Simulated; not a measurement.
# GeGa, PBE: a self-consistent calculation at fixed positions

Program: an electronic-structure code (development build), plane waves with its own PAW datasets. The cell is a known structure type with other elements put in, at an estimated volume. It was generated, and needn't be a real material.

## Input

Lengths are in Å, energies in eV and positions fractional. Keys for the starting density, mixing and convergence are left out.

```yaml
crystal:
  lattice:
    - [0.0, 2.760477, 2.760477]
    - [2.760477, 0.0, 2.760477]
    - [2.760477, 2.760477, 0.0]
  atoms:
    - { symbol: Ge, position: [0.0, 0.0, 0.0] }
    - { symbol: Ga, position: [0.25, 0.25, 0.25] }
kpoints:
  mp_grid: { grid: [6, 6, 6], shift: [0.0, 0.0, 0.0] }
magnetization:
  spin_polarized: false
scf:
  occupations: { method: fermi_dirac }
  lower_state_search: "off"
hamiltonian:
  pseudopotentials: { kind: paw }
  xc: pbe
basis:
  ecutwfc: 420
```

## Result

- Free energy: -8077.5320 eV per cell, -4038.7660 eV per atom (its zero depends on the PAW datasets)
- Energy extrapolated to zero smearing: -8077.5153 eV per cell
- Valence electrons: 27
- k-points at the start of the run: 16
- Spin: not polarised

Electrons near each atom are the smooth valence density's integral over a sphere (radii in Å: Ge 1.40, Ga 1.40). The spheres may overlap, only waves up to 11 Å⁻¹ are summed, and the values aren't ionic charges.

| Atom | Electrons |
|---|---|
| Ge 1 | 13.11 |
| Ga 2 | 12.29 |

Long-wave Fourier components of the smooth valence density, as its integral over the cell times exp(-iG·r), in electrons:

| h k l | d, Å | Re | Im |
|---|---|---|---|
| 0 0 1 | 3.188 | 10.0 | -9.37 |
| 0 1 0 | 3.188 | 10.0 | -9.37 |
| 1 0 0 | 3.188 | 10.0 | -9.37 |
| 1 1 1 | 3.188 | 10.0 | 9.37 |
| 0 1 1 | 2.760 | 0.54 | 0.00 |
| 1 0 1 | 2.760 | 0.54 | 0.00 |
| 1 1 0 | 2.760 | 0.54 | 0.00 |
| 0 1 -1 | 1.952 | 13.9 | 0.00 |
| 1 0 -1 | 1.952 | 13.9 | 0.00 |
| 1 1 2 | 1.952 | 13.9 | 0.00 |
| 1 -1 0 | 1.952 | 13.9 | 0.00 |
| 1 2 1 | 1.952 | 13.9 | 0.00 |
| 2 1 1 | 1.952 | 13.9 | 0.00 |
| 0 1 2 | 1.665 | 6.18 | 5.88 |

This state isn't known to be the ground state.
